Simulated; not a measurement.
# B8Mo2La2, a composed functional: a self-consistent calculation at fixed positions

Program: an electronic-structure code (development build), plane waves with its own PAW datasets. The cell is a known structure type with other elements put in, at an estimated volume. It was generated, and needn't be a real material.

## Input

Lengths are in Å, energies in eV and positions fractional. Keys for the starting density, mixing and convergence are left out.

```yaml
crystal:
  lattice:
    - [3.77157, 4.869112, 0.0]
    - [3.77157, -4.869112, 0.0]
    - [0.0, 0.0, -3.802324]
  atoms:
    - { symbol: B, position: [0.379, 0.379, 0.5] }
    - { symbol: B, position: [0.621, 0.621, 0.5] }
    - { symbol: Mo, position: [0.1708, 0.1708, 0.0] }
    - { symbol: Mo, position: [0.8292, 0.8292, 0.0] }
    - { symbol: B, position: [0.093, 0.907, 0.5] }
    - { symbol: B, position: [0.907, 0.093, 0.5] }
    - { symbol: B, position: [0.389, 0.079, 0.5] }
    - { symbol: B, position: [0.611, 0.921, 0.5] }
    - { symbol: B, position: [0.079, 0.389, 0.5] }
    - { symbol: B, position: [0.921, 0.611, 0.5] }
    - { symbol: La, position: [0.3021, 0.6979, 0.0] }
    - { symbol: La, position: [0.6979, 0.3021, 0.0] }
kpoints:
  mp_grid: { grid: [3, 3, 5], shift: [0.0, 0.0, 0.0] }
magnetization:
  spin_polarized: false
scf:
  occupations: { method: fermi_dirac }
  lower_state_search: "off"
hamiltonian:
  pseudopotentials: { kind: paw }
  xc: { exchange: r2scan, correlation: pbe }
basis:
  ecutwfc: 500
```

## Result

- Free energy: -23721.2530 eV per cell, -1976.7711 eV per atom (its zero depends on the PAW datasets)
- Energy extrapolated to zero smearing: -23721.2332 eV per cell
- Valence electrons: 74
- k-points at the start of the run: 12
- Spin: not polarised

Electrons near each atom are the smooth valence density's integral over a sphere (radii in Å: B 1.15, Mo 1.40, La 1.40). The spheres may overlap, only waves up to 11 Å⁻¹ are summed, and the values aren't ionic charges.

| Atom | Electrons |
|---|---|
| B 1 | 3.10 |
| B 2 | 3.10 |
| Mo 3 | 12.83 |
| Mo 4 | 12.83 |
| B 5 | 3.18 |
| B 6 | 3.18 |
| B 7 | 3.05 |
| B 8 | 3.05 |
| B 9 | 3.05 |
| B 10 | 3.05 |
| La 11 | 8.41 |
| La 12 | 8.41 |

Long-wave Fourier components of the smooth valence density, as its integral over the cell times exp(-iG·r), in electrons:

| h k l | d, Å | Re | Im |
|---|---|---|---|
| 0 1 0 | 5.963 | 7.10 | 0.00 |
| 1 0 0 | 5.963 | 7.10 | 0.00 |
| 1 -1 0 | 4.869 | 13.3 | 0.00 |
| 0 0 1 | 3.802 | 15.3 | 0.00 |
| 1 1 0 | 3.772 | -2.42 | 0.00 |
| 0 1 1 | 3.206 | 4.36 | 0.00 |
| 0 1 -1 | 3.206 | 4.36 | 0.00 |
| 1 0 1 | 3.206 | 4.36 | 0.00 |
| 1 0 -1 | 3.206 | 4.36 | 0.00 |
| 1 -1 1 | 2.997 | 7.17 | 0.00 |
| 1 -1 -1 | 2.997 | 7.17 | 0.00 |
| 1 -2 0 | 2.982 | 10.7 | 0.00 |
| 2 -1 0 | 2.982 | 10.7 | 0.00 |
| 0 2 0 | 2.982 | -11.2 | 0.00 |

This state isn't known to be the ground state.
